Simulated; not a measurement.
# Mn2Te2Pd4Cd2Ni2Cu4, r2SCAN: a self-consistent calculation at fixed positions

Program: an electronic-structure code (development build), plane waves with its own PAW datasets. The cell is a stack of two films. It was generated, and needn't be a real material.

## Input

Lengths are in Å, energies in eV and positions fractional. Keys for the starting density, mixing and convergence are left out.

```yaml
crystal:
  lattice:
    - [4.340291, -0.003776, 0.019075]
    - [-1.189868, 3.972491, -0.082656]
    - [0.072938, -0.319527, 16.370528]
  atoms:
    - { symbol: Mn, position: [0.401733, 0.452525, 0.093473] }
    - { symbol: Mn, position: [0.069855, 0.749977, 0.344532] }
    - { symbol: Te, position: [0.770586, 0.119015, 0.235126] }
    - { symbol: Te, position: [0.430692, 0.43874, 0.489785] }
    - { symbol: Pd, position: [0.023736, 0.723764, 0.160308] }
    - { symbol: Pd, position: [0.734013, 0.108436, 0.434205] }
    - { symbol: Pd, position: [0.714343, 0.013594, 0.031214] }
    - { symbol: Pd, position: [0.434387, 0.352359, 0.282297] }
    - { symbol: Cd, position: [0.390356, 0.296983, 0.706402] }
    - { symbol: Cd, position: [0.404118, 0.342096, 0.92368] }
    - { symbol: Ni, position: [0.399257, 0.799475, 0.610667] }
    - { symbol: Ni, position: [0.324564, 0.770918, 0.795755] }
    - { symbol: Cu, position: [0.827139, 0.787929, 0.701164] }
    - { symbol: Cu, position: [0.84095, 0.769865, 0.929985] }
    - { symbol: Cu, position: [0.892927, 0.271377, 0.609274] }
    - { symbol: Cu, position: [0.878769, 0.320489, 0.801474] }
kpoints:
  mp_grid: { grid: [4, 5, 2], shift: [0.5, 0.0, 0.0] }
magnetization:
  spin_polarized: false
scf:
  occupations: { method: gaussian, width: 0.2625 }
  lower_state_search: "off"
hamiltonian:
  pseudopotentials: { kind: paw }
  xc: r2scan
basis:
  ecutwfc: 500
```

## Result

- Free energy: -104478.9907 eV per cell, -6529.9369 eV per atom (its zero depends on the PAW datasets)
- Energy extrapolated to zero smearing: -104478.6652 eV per cell
- Valence electrons: 286
- k-points at the start of the run: 20
- Spin: not polarised

Electrons near each atom are the smooth valence density's integral over a sphere (radii in Å: Mn 1.40, Te 1.40, Pd 1.40, Cd 1.40, Ni 1.38, Cu 1.40). The spheres may overlap, only waves up to 11 Å⁻¹ are summed, and the values aren't ionic charges.

| Atom | Electrons |
|---|---|
| Mn 1 | 14.12 |
| Mn 2 | 14.03 |
| Te 3 | 14.61 |
| Te 4 | 14.22 |
| Pd 5 | 17.35 |
| Pd 6 | 17.39 |
| Pd 7 | 17.46 |
| Pd 8 | 17.76 |
| Cd 9 | 19.17 |
| Cd 10 | 18.86 |
| Ni 11 | 17.63 |
| Ni 12 | 17.52 |
| Cu 13 | 18.74 |
| Cu 14 | 19.06 |
| Cu 15 | 18.48 |
| Cu 16 | 18.50 |

Long-wave Fourier components of the smooth valence density, as its integral over the cell times exp(-iG·r), in electrons:

| h k l | d, Å | Re | Im |
|---|---|---|---|
| 0 0 1 | 16.361 | 3.21 | 32.3 |
| 0 0 2 | 8.180 | -26.3 | -8.73 |
| 0 0 3 | 5.454 | 17.9 | 2.72 |
| 1 0 0 | 4.157 | -15.4 | 22.4 |
| 0 0 4 | 4.090 | 0.24 | 14.0 |
| 1 0 -1 | 4.031 | 3.28 | 9.70 |
| 1 0 1 | 4.026 | 3.50 | 0.74 |
| 0 1 0 | 3.969 | -9.40 | -8.28 |
| 0 1 -1 | 3.892 | 0.94 | 18.6 |
| 0 1 1 | 3.823 | -7.51 | 8.21 |
| 1 0 -2 | 3.710 | -15.8 | 12.8 |
| 1 0 2 | 3.702 | -19.9 | 15.4 |
| 0 1 -2 | 3.627 | 0.90 | -2.17 |
| 0 1 2 | 3.518 | 12.6 | -5.62 |

This state isn't known to be the ground state.
